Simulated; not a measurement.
# K6Lu2, PBE: a self-consistent calculation at fixed positions

Program: an electronic-structure code (development build), plane waves with its own PAW datasets. The cell is a known structure type with other elements put in, at an estimated volume. It was generated, and needn't be a real material.

## Input

Lengths are in Å, energies in eV and positions fractional. Keys for the starting density, mixing and convergence are left out.

```yaml
crystal:
  lattice:
    - [4.011339, 5.908579, 0.0]
    - [4.011339, -5.908579, 0.0]
    - [0.0, 0.0, -5.360812]
  atoms:
    - { symbol: K, position: [0.3079, 0.1179, 0.75] }
    - { symbol: K, position: [0.6921, 0.8821, 0.25] }
    - { symbol: K, position: [0.1179, 0.3079, 0.25] }
    - { symbol: K, position: [0.8821, 0.6921, 0.75] }
    - { symbol: Lu, position: [0.3679, 0.6321, 0.75] }
    - { symbol: Lu, position: [0.6321, 0.3679, 0.25] }
    - { symbol: K, position: [0.8249, 0.1751, 0.75] }
    - { symbol: K, position: [0.1751, 0.8249, 0.25] }
kpoints:
  mp_grid: { grid: [3, 3, 4], shift: [0.5, 0.5, 0.0] }
magnetization:
  spin_polarized: false
scf:
  occupations: { method: gaussian, width: 0.0293 }
  lower_state_search: "off"
hamiltonian:
  pseudopotentials: { kind: paw }
  xc: pbe
basis:
  ecutwfc: 420
```

## Result

- Free energy: -38682.8004 eV per cell, -4835.3500 eV per atom (its zero depends on the PAW datasets)
- Energy extrapolated to zero smearing: -38682.7968 eV per cell
- Valence electrons: 104
- k-points at the start of the run: 12
- Spin: not polarised

Electrons near each atom are the smooth valence density's integral over a sphere (radii in Å: K 1.40, Lu 1.40). The spheres may overlap, only waves up to 11 Å⁻¹ are summed, and the values aren't ionic charges.

| Atom | Electrons |
|---|---|
| K 1 | 7.95 |
| K 2 | 7.95 |
| K 3 | 7.95 |
| K 4 | 7.95 |
| Lu 5 | 22.78 |
| Lu 6 | 22.78 |
| K 7 | 7.94 |
| K 8 | 7.94 |

Long-wave Fourier components of the smooth valence density, as its integral over the cell times exp(-iG·r), in electrons:

| h k l | d, Å | Re | Im |
|---|---|---|---|
| 0 1 0 | 6.638 | -17.9 | 0.00 |
| 1 0 0 | 6.638 | -17.9 | 0.00 |
| 1 -1 0 | 5.909 | -1.84 | 0.00 |
| 0 1 1 | 4.170 | -21.4 | 0.00 |
| 0 1 -1 | 4.170 | 21.4 | 0.00 |
| 1 0 1 | 4.170 | 21.4 | 0.00 |
| 1 0 -1 | 4.170 | -21.4 | 0.00 |
| 1 1 0 | 4.011 | 29.5 | 0.00 |
| 1 -1 1 | 3.970 | -26.0 | 0.00 |
| 1 -1 -1 | 3.970 | 26.0 | 0.00 |
| 1 -2 0 | 3.536 | 17.1 | 0.00 |
| 2 -1 0 | 3.536 | 17.1 | 0.00 |
| 0 2 0 | 3.319 | -16.5 | 0.00 |
| 2 0 0 | 3.319 | -16.5 | 0.00 |

This state isn't known to be the ground state.
